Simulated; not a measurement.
# InBr2, PBEsol with spin-orbit coupling: a self-consistent calculation at fixed positions

Program: an electronic-structure code (development build), plane waves with its own PAW datasets. The cell is a known structure type with other elements put in, at an estimated volume. It was generated, and needn't be a real material.

## Input

Lengths are in Å, energies in eV and positions fractional. Keys for the starting density, mixing and convergence are left out.

```yaml
crystal:
  lattice:
    - [1.977945, 3.4259, 0.0]
    - [-1.977945, 3.4259, 0.0]
    - [0.0, -2.28393, 6.232609]
  atoms:
    - { symbol: In, position: [0.0, 0.0, 0.0] }
    - { symbol: Br, position: [0.25, 0.25, 0.75] }
    - { symbol: Br, position: [0.75, 0.75, 0.25] }
kpoints:
  mp_grid: { grid: [5, 5, 3], shift: [0.0, 0.0, 0.5] }
magnetization:
  noncollinear: true
  spin_orbit: true
scf:
  occupations: { method: fermi_dirac }
hamiltonian:
  pseudopotentials: { kind: paw_fr }
  xc: pbesol
basis:
  ecutwfc: 420
```

## Result

- Free energy: -11002.5118 eV per cell, -3667.5039 eV per atom (its zero depends on the PAW datasets)
- Energy extrapolated to zero smearing: -11002.4700 eV per cell
- Valence electrons: 27
- k-points at the start of the run: 24
- Spin: spinor wavefunctions, with every site's spin moment under 0.01 μB

Electrons near each atom are the smooth valence density's integral over a sphere (radii in Å: In 1.40, Br 1.40). The spheres may overlap, only waves up to 11 Å⁻¹ are summed, and the values aren't ionic charges.

| Atom | Electrons |
|---|---|
| In 1 | 11.44 |
| Br 2 | 6.08 |
| Br 3 | 6.08 |

Long-wave Fourier components of the smooth valence density, as the integral over the cell of the density times exp(-iG·r), in electrons:

| h k l | d, Å | Re | Im |
|---|---|---|---|
| 0 0 1 | 6.233 | 11.1 | 0.00 |
| 0 1 0 | 3.370 | 8.23 | 0.00 |
| 1 0 0 | 3.370 | 8.23 | 0.00 |
| 1 1 -1 | 3.370 | 8.23 | 0.00 |
| 0 1 -1 | 3.217 | 1.57 | 0.00 |
| 1 0 -1 | 3.217 | 1.57 | 0.00 |
| 1 1 0 | 3.217 | 1.57 | 0.00 |
| 0 0 2 | 3.116 | 1.74 | 0.00 |
| 0 1 1 | 2.763 | 11.8 | 0.00 |
| 1 0 1 | 2.763 | 11.8 | 0.00 |
| 1 1 -2 | 2.763 | 11.8 | 0.00 |
| 0 1 -2 | 2.526 | 6.32 | 0.00 |
| 1 0 -2 | 2.526 | 6.32 | 0.00 |
| 1 1 1 | 2.526 | 6.32 | 0.00 |

This state isn't known to be the ground state.
